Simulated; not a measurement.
# NiTiSn, PBE: a self-consistent calculation at fixed positions

Program: an electronic-structure code (development build), plane waves with its own PAW datasets. The cell is disordered. It was generated, and needn't be a real material.

## Input

Lengths are in Å, energies in eV and positions fractional. Keys for the starting density, mixing and convergence are left out.

```yaml
crystal:
  lattice:
    - [3.609826, 0.41567, -0.643201]
    - [-0.409194, 4.584645, -0.133728]
    - [0.121095, 0.723031, 3.14175]
  atoms:
    - { symbol: Ni, position: [0.376556, 0.032984, 0.347078] }
    - { symbol: Ti, position: [0.871771, 0.089903, 0.833226] }
    - { symbol: Sn, position: [0.344051, 0.524636, 0.742197] }
kpoints:
  mp_grid: { grid: [5, 4, 6], shift: [0.0, 0.5, 0.5] }
magnetization:
  spin_polarized: false
scf:
  occupations: { method: fermi_dirac }
  lower_state_search: "off"
hamiltonian:
  pseudopotentials: { kind: paw }
  xc: pbe
basis:
  ecutwfc: 420
```

## Result

- Free energy: -14363.1447 eV per cell, -4787.7149 eV per atom (its zero depends on the PAW datasets)
- Energy extrapolated to zero smearing: -14363.0956 eV per cell
- Valence electrons: 44
- k-points at the start of the run: 60
- Spin: not polarised

Electrons near each atom are the smooth valence density's integral over a sphere (radii in Å: Ni 1.38, Ti 1.40, Sn 1.40). The spheres may overlap, only waves up to 11 Å⁻¹ are summed, and the values aren't ionic charges.

| Atom | Electrons |
|---|---|
| Ni 1 | 18.00 |
| Ti 2 | 11.09 |
| Sn 3 | 12.41 |

Long-wave Fourier components of the smooth valence density, as the integral over the cell of the density times exp(-iG·r), in electrons:

| h k l | d, Å | Re | Im |
|---|---|---|---|
| 0 1 0 | 4.513 | 12.8 | -6.64 |
| 1 0 0 | 3.664 | -10.0 | -12.2 |
| 0 0 1 | 3.145 | -4.67 | 3.61 |
| 1 1 0 | 2.920 | 0.95 | 0.23 |
| 0 1 1 | 2.856 | -4.32 | -13.7 |
| 1 -1 0 | 2.775 | -2.75 | 2.63 |
| 1 0 -1 | 2.536 | 12.7 | 0.35 |
| 0 1 -1 | 2.372 | -3.66 | 11.3 |
| 1 -1 -1 | 2.336 | 22.8 | -0.84 |
| 1 0 1 | 2.261 | 1.80 | 13.5 |
| 0 2 0 | 2.257 | 18.7 | -11.6 |
| 1 1 1 | 2.178 | -2.51 | 20.0 |
| 1 1 -1 | 2.104 | 17.5 | -11.9 |
| 0 2 1 | 2.032 | -2.74 | -0.75 |

This state isn't known to be the ground state. Spin polarisation was switched off, and a magnetic state may lie much lower.
